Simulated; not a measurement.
# O4ErClBi2, r2SCAN: a self-consistent calculation at fixed positions

Program: an electronic-structure code (development build), plane waves with its own PAW datasets. The cell is a known structure type with other elements put in, then strained and with its atoms displaced. It was generated, and needn't be a real material.

## Input

Lengths are in Å, energies in eV and positions fractional. Keys for the starting density, mixing and convergence are left out.

```yaml
crystal:
  lattice:
    - [3.809667, 0.033792, 0.067213]
    - [0.033792, 3.733852, 0.0187]
    - [0.154752, 0.043056, 8.718993]
  atoms:
    - { symbol: O, position: [0.517709, 0.034909, 0.833466] }
    - { symbol: O, position: [0.967769, 0.492315, 0.833059] }
    - { symbol: O, position: [0.493763, 0.997456, 0.172465] }
    - { symbol: O, position: [0.989875, 0.491832, 0.162186] }
    - { symbol: Er, position: [0.957739, 0.98169, 0.988302] }
    - { symbol: Cl, position: [0.975496, 0.998903, 0.498134] }
    - { symbol: Bi, position: [0.492259, 0.506525, 0.716397] }
    - { symbol: Bi, position: [0.508804, 0.488261, 0.275173] }
kpoints:
  mp_grid: { grid: [5, 5, 2], shift: [0.0, 0.5, 0.5] }
magnetization:
  spin_polarized: false
scf:
  occupations: { method: gaussian, width: 0.0161 }
  lower_state_search: standard
hamiltonian:
  pseudopotentials: { kind: paw }
  xc: r2scan
total_charge: -2
basis:
  ecutwfc: 500
```

## Result

- Free energy: -40254.6666 eV per cell, -5031.8333 eV per atom (its zero depends on the PAW datasets)
- Energy extrapolated to zero smearing: -40254.6643 eV per cell
- Valence electrons: 85
- k-points at the start of the run: 25
- Spin: not polarised

Electrons near each atom are the smooth valence density's integral over a sphere (radii in Å: O 0.95, Er 1.40, Cl 1.28, Bi 1.40). The spheres may overlap, only waves up to 11 Å⁻¹ are summed, and the values aren't ionic charges.

| Atom | Electrons |
|---|---|
| O 1 | 5.88 |
| O 2 | 5.86 |
| O 3 | 5.88 |
| O 4 | 5.85 |
| Er 5 | 20.40 |
| Cl 6 | 6.36 |
| Bi 7 | 13.21 |
| Bi 8 | 13.28 |

Long-wave Fourier components of the smooth valence density, as its integral over the cell times exp(-iG·r), in electrons:

| h k l | d, Å | Re | Im |
|---|---|---|---|
| 0 0 1 | 8.715 | 20.8 | 1.28 |
| 0 0 2 | 4.357 | -7.79 | 1.72 |
| 1 0 0 | 3.807 | 1.15 | 6.84 |
| 0 1 0 | 3.733 | 1.69 | 0.13 |
| 1 0 1 | 3.535 | 14.4 | 5.71 |
| 1 0 -1 | 3.445 | 15.5 | 3.13 |
| 0 1 1 | 3.443 | 14.5 | 1.99 |
| 0 1 -1 | 3.420 | 14.8 | 0.16 |
| 1 0 2 | 2.918 | 29.8 | 6.00 |
| 0 0 3 | 2.905 | 0.82 | 3.77 |
| 0 1 2 | 2.848 | 31.5 | 5.54 |
| 0 1 -2 | 2.822 | 29.3 | -0.56 |
| 1 0 -2 | 2.818 | 32.6 | 0.99 |
| 1 1 0 | 2.689 | 13.2 | 5.35 |

This state isn't known to be the ground state.
